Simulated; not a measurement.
# SBeO4, PBE: a self-consistent calculation at fixed positions

Program: an electronic-structure code (development build), plane waves with its own PAW datasets. The cell is strained, with displaced atoms. It was generated, and needn't be a real material.

## Input

Lengths are in Å, energies in eV and positions fractional. Keys for the starting density, mixing and convergence are left out.

```yaml
crystal:
  lattice:
    - [0.021329, 4.409864, -0.006565]
    - [4.43882, 0.021329, 0.070985]
    - [2.175532, 2.220641, -3.33429]
  atoms:
    - { symbol: S, position: [0.011979, 0.022557, 0.983857] }
    - { symbol: Be, position: [0.761681, 0.247758, 0.510627] }
    - { symbol: O, position: [0.375129, 0.009033, 0.740052] }
    - { symbol: O, position: [0.991757, 0.100478, 0.248348] }
    - { symbol: O, position: [0.8851, 0.269589, 0.744869] }
    - { symbol: O, position: [0.764254, 0.633735, 0.246423] }
kpoints:
  mp_grid: { grid: [5, 5, 5], shift: [0.0, 0.5, 0.0] }
magnetization:
  spin_polarized: false
scf:
  occupations: { method: fermi_dirac }
  lower_state_search: "off"
hamiltonian:
  pseudopotentials: { kind: paw }
  xc: pbe
basis:
  ecutwfc: 420
```

## Result

- Free energy: -3264.3542 eV per cell, -544.0590 eV per atom (its zero depends on the PAW datasets)
- Energy extrapolated to zero smearing: -3264.3542 eV per cell
- Valence electrons: 32
- k-points at the start of the run: 63
- Spin: not polarised

Electrons near each atom are the smooth valence density's integral over a sphere (radii in Å: S 1.32, Be 1.31, O 0.95). The spheres may overlap, only waves up to 11 Å⁻¹ are summed, and the values aren't ionic charges.

| Atom | Electrons |
|---|---|
| S 1 | 10.55 |
| Be 2 | 6.04 |
| O 3 | 6.08 |
| O 4 | 6.22 |
| O 5 | 6.08 |
| O 6 | 5.95 |

Long-wave Fourier components of the smooth valence density, as the integral over the cell of the density times exp(-iG·r), in electrons:

| h k l | d, Å | Re | Im |
|---|---|---|---|
| 0 1 0 | 3.760 | 8.07 | -5.64 |
| 1 0 1 | 3.694 | 8.51 | -5.64 |
| 1 0 0 | 3.683 | 8.62 | 5.53 |
| 0 1 1 | 3.651 | 8.64 | 4.51 |
| 0 0 1 | 3.365 | 1.72 | 0.25 |
| 1 1 1 | 3.143 | 3.49 | -0.98 |
| 1 -1 0 | 3.113 | 2.01 | -0.66 |
| 1 1 0 | 2.321 | 0.96 | -10.0 |
| 1 -1 1 | 2.314 | 1.76 | -10.3 |
| 1 1 2 | 2.274 | 1.22 | 9.59 |
| 1 -1 -1 | 2.257 | 1.74 | 10.3 |
| 0 2 1 | 2.219 | -5.95 | -0.98 |
| 2 0 1 | 2.205 | -4.65 | -0.08 |
| 0 1 -1 | 2.029 | -3.19 | -2.24 |

This state isn't known to be the ground state.
